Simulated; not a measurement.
# Se2Cu3Cl2O6, a composed functional: a self-consistent calculation at fixed positions

Program: an electronic-structure code (development build), plane waves with its own PAW datasets. The cell is a slab in vacuum. It was generated, and needn't be a real material.

## Input

Lengths are in Å, energies in eV and positions fractional. Keys for the starting density, mixing and convergence are left out.

```yaml
crystal:
  lattice:
    - [5.41238, 0.0, 0.0]
    - [-2.124896, -7.288467, 0.0]
    - [0.0, 0.0, 16.963866]
  atoms:
    - { symbol: Se, position: [0.023479, 0.16859, 0.182523] }
    - { symbol: Se, position: [0.448826, 0.604143, 0.269646] }
    - { symbol: Cu, position: [0.231036, 0.904558, 0.23075], spin: 1.0 }
    - { symbol: Cu, position: [0.509859, 0.155325, 0.060649], spin: -1.0 }
    - { symbol: Cu, position: [0.681243, 0.779365, 0.104598], spin: 1.0 }
    - { symbol: Cl, position: [0.325515, 0.371704, 0.022726] }
    - { symbol: Cl, position: [0.855793, 0.561497, 0.151224] }
    - { symbol: O, position: [0.272867, 0.075075, 0.148946] }
    - { symbol: O, position: [0.471568, 0.744028, 0.191969] }
    - { symbol: O, position: [0.888014, 0.828407, 0.019593] }
    - { symbol: O, position: [0.992309, 0.009088, 0.261831] }
    - { symbol: O, position: [0.378357, 0.841295, 0.036524] }
    - { symbol: O, position: [0.774025, 0.083513, 0.121793] }
kpoints:
  mp_grid: { grid: [4, 3, 1], shift: [0.0, 0.5, 0.0] }
magnetization:
  spin_polarized: true
scf:
  occupations: { method: fermi_dirac }
hamiltonian:
  pseudopotentials: { kind: paw }
  xc: { exchange: slater, correlation: lda }
basis:
  ecutwfc: 420
```

## Result

- Free energy: -35835.9733 eV per cell, -2756.6133 eV per atom (its zero depends on the PAW datasets)
- Energy extrapolated to zero smearing: -35835.8074 eV per cell
- Valence electrons: 139
- k-points at the start of the run: 7
- Spin: collinear
- Total spin moment of the cell: about -2.7 μB

Electrons near each atom are the smooth valence density's integral over a sphere (radii in Å: Se 1.40, Cu 1.40, Cl 1.28, O 0.95). The spheres may overlap, only waves up to 11 Å⁻¹ are summed, and the values aren't ionic charges. The spin moments are the program's own, from other spheres that don't overlap.

| Atom | Electrons | Spin moment, μB |
|---|---|---|
| Se 1 | 16.36 | 0.00 |
| Se 2 | 15.38 | 0.11 |
| Cu 3 | 19.05 | -0.04 |
| Cu 4 | 18.53 | -0.36 |
| Cu 5 | 19.19 | -0.31 |
| Cl 6 | 6.09 | -0.10 |
| Cl 7 | 6.11 | -0.03 |
| O 8 | 5.69 | -0.08 |
| O 9 | 5.74 | 0.16 |
| O 10 | 5.25 | -1.02 |
| O 11 | 5.67 | -0.04 |
| O 12 | 5.19 | -1.11 |
| O 13 | 5.74 | -0.02 |

Long-wave Fourier components of the smooth valence density, as its integral over the cell times exp(-iG·r), in electrons:

| h k l | d, Å | Re | Im |
|---|---|---|---|
| 0 0 1 | 16.964 | 71.2 | -96.0 |
| 0 0 2 | 8.482 | -20.9 | -68.1 |
| 0 1 0 | 7.288 | 34.8 | 16.8 |
| 0 1 1 | 6.697 | 38.2 | -23.8 |
| 0 1 -1 | 6.697 | 5.64 | 24.1 |
| 0 0 3 | 5.655 | -17.3 | -5.85 |
| 0 1 2 | 5.528 | -2.90 | -39.8 |
| 0 1 -2 | 5.528 | -3.66 | 10.3 |
| 1 0 0 | 5.196 | -20.3 | -8.29 |
| 1 0 1 | 4.968 | -28.1 | 15.3 |
| 1 0 -1 | 4.968 | -4.62 | 1.73 |
| 1 -1 0 | 4.934 | 19.3 | 4.40 |
| 1 -1 1 | 4.737 | 13.3 | -18.6 |
| 1 -1 -1 | 4.737 | -1.71 | 11.8 |

This state isn't known to be the ground state.
